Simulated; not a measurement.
# In10Tm4, PBE: a self-consistent calculation at fixed positions

Program: an electronic-structure code (development build), plane waves with its own PAW datasets. The cell is a slab in vacuum. It was generated, and needn't be a real material.

## Input

Lengths are in Å, energies in eV and positions fractional. Keys for the starting density, mixing and convergence are left out.

```yaml
crystal:
  lattice:
    - [11.331541, 0.0, 0.0]
    - [0.090954, -10.797946, 0.0]
    - [0.0, 0.0, 14.389107]
  atoms:
    - { symbol: In, position: [0.081448, 0.469931, 0.186238] }
    - { symbol: In, position: [0.506903, 0.979666, 0.082544] }
    - { symbol: Tm, position: [0.876849, 0.687551, 0.110073] }
    - { symbol: Tm, position: [0.749172, 0.157501, 0.141971] }
    - { symbol: Tm, position: [0.199976, 0.319953, 0.045704] }
    - { symbol: Tm, position: [0.325805, 0.834327, 0.017651] }
    - { symbol: In, position: [0.008575, 0.206002, 0.188408] }
    - { symbol: In, position: [0.266128, 0.076194, 0.148974] }
    - { symbol: In, position: [0.124162, 0.794239, 0.172909] }
    - { symbol: In, position: [0.815017, 0.930404, 0.012684] }
    - { symbol: In, position: [0.4749, 0.29774, 0.093623] }
    - { symbol: In, position: [0.713731, 0.438927, 0.037803] }
    - { symbol: In, position: [0.563844, 0.698172, 0.07973] }
    - { symbol: In, position: [0.34411, 0.566814, 0.127037] }
kpoints:
  mp_grid: { grid: [2, 2, 1], shift: [0.5, 0.5, 0.0] }
magnetization:
  spin_polarized: false
scf:
  occupations: { method: fermi_dirac }
  lower_state_search: "off"
hamiltonian:
  pseudopotentials: { kind: paw }
  xc: pbe
basis:
  ecutwfc: 420
```

## Result

- Free energy: -107617.0612 eV per cell, -7686.9329 eV per atom (its zero depends on the PAW datasets)
- Energy extrapolated to zero smearing: -107616.1914 eV per cell
- Valence electrons: 222
- k-points at the start of the run: 2
- Spin: not polarised

Electrons near each atom are the smooth valence density's integral over a sphere (radii in Å: In 1.40, Tm 1.40). The spheres may overlap, only waves up to 11 Å⁻¹ are summed, and the values aren't ionic charges.

| Atom | Electrons |
|---|---|
| In 1 | 11.39 |
| In 2 | 11.44 |
| Tm 3 | 20.79 |
| Tm 4 | 20.79 |
| Tm 5 | 20.87 |
| Tm 6 | 20.90 |
| In 7 | 11.40 |
| In 8 | 11.38 |
| In 9 | 11.34 |
| In 10 | 11.35 |
| In 11 | 11.34 |
| In 12 | 11.30 |
| In 13 | 11.38 |
| In 14 | 11.36 |

Long-wave Fourier components of the smooth valence density, as its integral over the cell times exp(-iG·r), in electrons:

| h k l | d, Å | Re | Im |
|---|---|---|---|
| 0 0 1 | 14.389 | 165 | -118 |
| 1 0 0 | 11.331 | 2.23 | -14.3 |
| 0 1 0 | 10.798 | 4.12 | 0.12 |
| 1 0 1 | 8.902 | -19.5 | -23.7 |
| 1 0 -1 | 8.902 | -5.34 | 6.47 |
| 0 1 1 | 8.637 | -4.99 | 7.82 |
| 0 1 -1 | 8.637 | 13.1 | 5.23 |
| 1 1 0 | 7.850 | -10.9 | 0.31 |
| 1 -1 0 | 7.784 | -11.7 | 10.8 |
| 0 0 2 | 7.195 | 49.6 | -144 |
| 1 1 1 | 6.891 | -4.96 | 1.84 |
| 1 1 -1 | 6.891 | -18.0 | -6.11 |
| 1 -1 1 | 6.847 | 1.34 | 16.1 |
| 1 -1 -1 | 6.847 | -9.24 | -4.32 |

This state isn't known to be the ground state.
